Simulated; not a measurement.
# HgEr, PBE: a self-consistent calculation at fixed positions

Program: an electronic-structure code (development build), plane waves with its own PAW datasets. The cell is a known structure type with other elements put in, then strained and with its atoms displaced. It was generated, and needn't be a real material.

## Input

Lengths are in Å, energies in eV and positions fractional. Keys for the starting density, mixing and convergence are left out.

```yaml
crystal:
  lattice:
    - [3.702431, -0.001122, -0.05318]
    - [-0.001122, 3.824466, 0.063662]
    - [-0.05318, 0.063662, 3.70668]
  atoms:
    - { symbol: Hg, position: [0.0175, 0.989963, 0.975036] }
    - { symbol: Er, position: [0.460743, 0.523233, 0.502459] }
kpoints:
  mp_grid: { grid: [5, 5, 5], shift: [0.5, 0.0, 0.0] }
magnetization:
  spin_polarized: false
scf:
  occupations: { method: fermi_dirac }
  lower_state_search: "off"
hamiltonian:
  pseudopotentials: { kind: paw }
  xc: pbe
basis:
  ecutwfc: 420
```

## Result

- Free energy: -25900.6925 eV per cell, -12950.3462 eV per atom (its zero depends on the PAW datasets)
- Energy extrapolated to zero smearing: -25900.4131 eV per cell
- Valence electrons: 42
- k-points at the start of the run: 63
- Spin: not polarised

Electrons near each atom are the smooth valence density's integral over a sphere (radii in Å: Hg 1.40, Er 1.40). The spheres may overlap, only waves up to 11 Å⁻¹ are summed, and the values aren't ionic charges.

| Atom | Electrons |
|---|---|
| Hg 1 | 18.66 |
| Er 2 | 19.98 |

Long-wave Fourier components of the smooth valence density, as the integral over the cell of the density times exp(-iG·r), in electrons:

| h k l | d, Å | Re | Im |
|---|---|---|---|
| 0 1 0 | 3.823 | -1.65 | 3.36 |
| 0 0 1 | 3.704 | -1.99 | 2.53 |
| 1 0 0 | 3.701 | -1.41 | -5.61 |
| 0 1 1 | 2.706 | 24.5 | 0.29 |
| 1 1 0 | 2.659 | 24.5 | 0.82 |
| 1 -1 0 | 2.659 | 23.3 | 3.20 |
| 1 0 -1 | 2.656 | 23.7 | 0.53 |
| 0 1 -1 | 2.616 | 24.0 | -2.74 |
| 1 0 1 | 2.581 | 23.5 | 3.51 |
| 1 -1 -1 | 2.207 | -2.18 | -7.46 |
| 1 1 1 | 2.163 | -2.66 | -0.02 |
| 1 1 -1 | 2.157 | -2.76 | -3.05 |
| 1 -1 1 | 2.116 | -1.90 | -4.20 |
| 0 2 0 | 1.911 | 16.5 | -1.90 |

This state isn't known to be the ground state. Spin polarisation was switched off, and a magnetic state may lie much lower.
